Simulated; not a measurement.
# SbB, PBE0: a self-consistent calculation at fixed positions

Program: an electronic-structure code (development build), plane waves with its own PAW datasets. The cell is a known structure type with other elements put in, then strained and with its atoms displaced. It was generated, and needn't be a real material.

## Input

Lengths are in Å, energies in eV and positions fractional. Keys for the starting density, mixing and convergence are left out.

```yaml
crystal:
  lattice:
    - [-0.024383, 2.747267, 2.686967]
    - [2.603544, -0.017958, 2.680542]
    - [2.564118, 2.701417, 0.021468]
  atoms:
    - { symbol: Sb, position: [0.230596, 0.27723, 0.258048] }
    - { symbol: B, position: [0.018416, 0.951673, 0.048685] }
kpoints:
  mp_grid: { grid: [4, 4, 4], shift: [0, 0, 0] }
magnetization:
  spin_polarized: false
scf:
  occupations: { method: fermi_dirac, width: 0.0296 }
hamiltonian:
  pseudopotentials: { kind: paw }
  xc: pbe0
basis:
  ecutwfc: 420
```

## Result

The hybrid ran on the mesh above. Its free energy and density were then corrected to a 6×6×6 mesh, by adding the change that a PBE run showed between the two meshes.

- Free energy: -6642.9028 eV per cell, -3321.4514 eV per atom (its zero depends on the PAW datasets)
- Valence electrons: 18
- k-points at the start of the run: 36
- Spin: not polarised

Electrons near each atom are the smooth valence density's integral over a sphere (radii in Å: Sb 1.40, B 1.15). The spheres may overlap, only waves up to 11 Å⁻¹ are summed, and the values aren't ionic charges.

| Atom | Electrons |
|---|---|
| Sb 1 | 13.32 |
| B 2 | 2.78 |

Long-wave Fourier components of the smooth valence density, as the integral over the cell of the density times exp(-iG·r), in electrons:

| h k l | d, Å | Re | Im |
|---|---|---|---|
| 1 0 0 | 3.107 | 2.60 | -9.21 |
| 0 1 0 | 3.098 | -0.05 | -8.54 |
| 1 1 1 | 3.070 | 2.38 | 8.82 |
| 0 0 1 | 3.037 | 0.92 | -9.36 |
| 1 0 1 | 2.733 | -7.09 | -1.04 |
| 1 1 0 | 2.673 | -6.92 | 0.59 |
| 0 1 1 | 2.595 | -6.59 | 1.71 |
| 2 1 1 | 1.921 | 5.93 | 0.03 |
| 1 -1 0 | 1.905 | 5.54 | 1.45 |
| 0 1 -1 | 1.901 | 5.69 | -0.48 |
| 1 2 1 | 1.867 | 5.40 | -1.38 |
| 1 1 2 | 1.860 | 5.57 | -0.92 |
| 1 0 -1 | 1.857 | 5.60 | 0.97 |
| 2 0 1 | 1.651 | -0.89 | 4.33 |

This state isn't known to be the ground state.
